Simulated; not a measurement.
# Sn4Cu4La2, PBE: a self-consistent calculation at fixed positions

Program: an electronic-structure code (development build), plane waves with its own PAW datasets. The cell is disordered. It was generated, and needn't be a real material.

## Input

Lengths are in Å, energies in eV and positions fractional. Keys for the starting density, mixing and convergence are left out.

```yaml
crystal:
  lattice:
    - [6.356831, -0.597627, -1.006143]
    - [-0.84702, 6.681746, -1.062498]
    - [-0.512057, 0.167855, 5.214507]
  atoms:
    - { symbol: Sn, position: [0.616846, 0.437313, 0.513189] }
    - { symbol: Sn, position: [0.434694, 0.945809, 0.154372] }
    - { symbol: Cu, position: [0.844756, 0.172965, 0.33977] }
    - { symbol: Cu, position: [0.464832, 0.551361, 0.06013] }
    - { symbol: La, position: [0.645958, 0.055151, 0.748916] }
    - { symbol: La, position: [0.101572, 0.865188, 0.437087] }
    - { symbol: Sn, position: [0.905512, 0.742966, 0.844924] }
    - { symbol: Sn, position: [0.844386, 0.462057, 0.099946] }
    - { symbol: Cu, position: [0.148933, 0.471004, 0.628652] }
    - { symbol: Cu, position: [0.217655, 0.26108, 0.227391] }
kpoints:
  mp_grid: { grid: [3, 3, 4], shift: [0.0, 0.0, 0.0] }
magnetization:
  spin_polarized: false
scf:
  occupations: { method: fermi_dirac }
  lower_state_search: "off"
hamiltonian:
  pseudopotentials: { kind: paw }
  xc: pbe
basis:
  ecutwfc: 420
```

## Result

- Free energy: -63093.9202 eV per cell, -6309.3920 eV per atom (its zero depends on the PAW datasets)
- Energy extrapolated to zero smearing: -63093.8263 eV per cell
- Valence electrons: 154
- k-points at the start of the run: 19
- Spin: not polarised

Electrons near each atom are the smooth valence density's integral over a sphere (radii in Å: Sn 1.40, Cu 1.40, La 1.40). The spheres may overlap, only waves up to 11 Å⁻¹ are summed, and the values aren't ionic charges.

| Atom | Electrons |
|---|---|
| Sn 1 | 12.48 |
| Sn 2 | 12.47 |
| Cu 3 | 18.78 |
| Cu 4 | 18.46 |
| La 5 | 8.45 |
| La 6 | 8.42 |
| Sn 7 | 12.69 |
| Sn 8 | 12.67 |
| Cu 9 | 18.34 |
| Cu 10 | 18.42 |

Long-wave Fourier components of the smooth valence density, as its integral over the cell times exp(-iG·r), in electrons:

| h k l | d, Å | Re | Im |
|---|---|---|---|
| 0 1 0 | 6.601 | -25.7 | -18.9 |
| 1 0 0 | 6.091 | 5.09 | 0.78 |
| 1 -1 0 | 5.084 | 1.08 | 12.5 |
| 0 0 1 | 4.999 | 1.15 | -26.5 |
| 1 0 -1 | 4.542 | -12.4 | -6.19 |
| 0 1 -1 | 4.352 | 22.6 | 28.2 |
| 1 1 0 | 4.045 | 1.05 | 1.02 |
| 1 -1 -1 | 3.770 | 3.91 | 1.40 |
| 1 1 -1 | 3.715 | 21.8 | -1.04 |
| 0 1 1 | 3.698 | -30.8 | 6.90 |
| 1 0 1 | 3.420 | -22.5 | 6.86 |
| 1 -1 1 | 3.390 | 17.7 | -12.8 |
| 0 2 0 | 3.301 | 17.7 | 2.59 |
| 1 -2 0 | 3.222 | -42.1 | -3.20 |

This state isn't known to be the ground state.
